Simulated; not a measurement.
# Er2Sb2, PBE: a self-consistent calculation at fixed positions

Program: an electronic-structure code (development build), plane waves with its own PAW datasets. The cell matches entry 9008629 of the Crystallography Open Database, at 0.984 times its volume per atom.

## Input

Lengths are in Å, energies in eV and positions fractional. Keys for the starting density, mixing and convergence are left out.

```yaml
crystal:
  lattice:
    - [0.0, 3.0368824, 3.0368824]
    - [6.0737648, 0.0, 6.0737648]
    - [3.0368824, 3.0368824, 0.0]
  atoms:
    - { symbol: Er, position: [0.0, 0.0, 0.0], spin: 3.0 }
    - { symbol: Er, position: [0.0, 0.5, 0.0], spin: -3.0 }
    - { symbol: Sb, position: [0.5, 0.25, 0.5] }
    - { symbol: Sb, position: [0.5, 0.75, 0.5] }
kpoints:
  mp_grid: { grid: [5, 3, 5], shift: [0.5, 0.0, 0.5] }
magnetization:
  spin_polarized: true
scf:
  occupations: { method: fermi_dirac }
hamiltonian:
  pseudopotentials: { kind: paw }
  xc: pbe
basis:
  ecutwfc: 420
```

## Result

- Free energy: -37147.4241 eV per cell, -9286.8560 eV per atom (its zero depends on the PAW datasets)
- Energy extrapolated to zero smearing: -37147.3135 eV per cell
- Valence electrons: 74
- k-points at the start of the run: 24
- Spin: collinear
- Total spin moment of the cell: about 0.0 μB

Electrons near each atom are the smooth valence density's integral over a sphere (radii in Å: Er 1.40, Sb 1.40). The spheres may overlap, only waves up to 11 Å⁻¹ are summed, and the values aren't ionic charges. The spin moments are the program's own, from other spheres that don't overlap.

| Atom | Electrons | Spin moment, μB |
|---|---|---|
| Er 1 | 19.91 | 2.64 |
| Er 2 | 19.91 | -2.64 |
| Sb 3 | 13.32 | 0.00 |
| Sb 4 | 13.32 | 0.00 |

Long-wave Fourier components of the smooth valence density, as its integral over the cell times exp(-iG·r), in electrons:

| h k l | d, Å | Re | Im |
|---|---|---|---|
| 0 0 1 | 3.507 | 11.5 | 0.00 |
| 0 2 0 | 3.507 | 11.5 | 0.00 |
| 1 0 0 | 3.507 | 11.5 | 0.00 |
| 1 2 1 | 3.507 | 11.5 | 0.00 |
| 0 2 1 | 3.037 | 47.1 | 0.00 |
| 1 0 1 | 3.037 | 47.1 | 0.00 |
| 1 2 0 | 3.037 | 47.1 | 0.00 |
| 0 2 -1 | 2.147 | 34.7 | 0.00 |
| 1 0 -1 | 2.147 | 34.7 | 0.00 |
| 1 2 2 | 2.147 | 34.7 | 0.00 |
| 1 4 1 | 2.147 | 34.7 | 0.00 |
| 1 -2 0 | 2.147 | 34.7 | 0.00 |
| 2 2 1 | 2.147 | 34.7 | 0.00 |
| 0 2 2 | 1.831 | 8.00 | 0.00 |

This state isn't known to be the ground state. An open f shell has many self-consistent states, and a run often ends in a higher one.
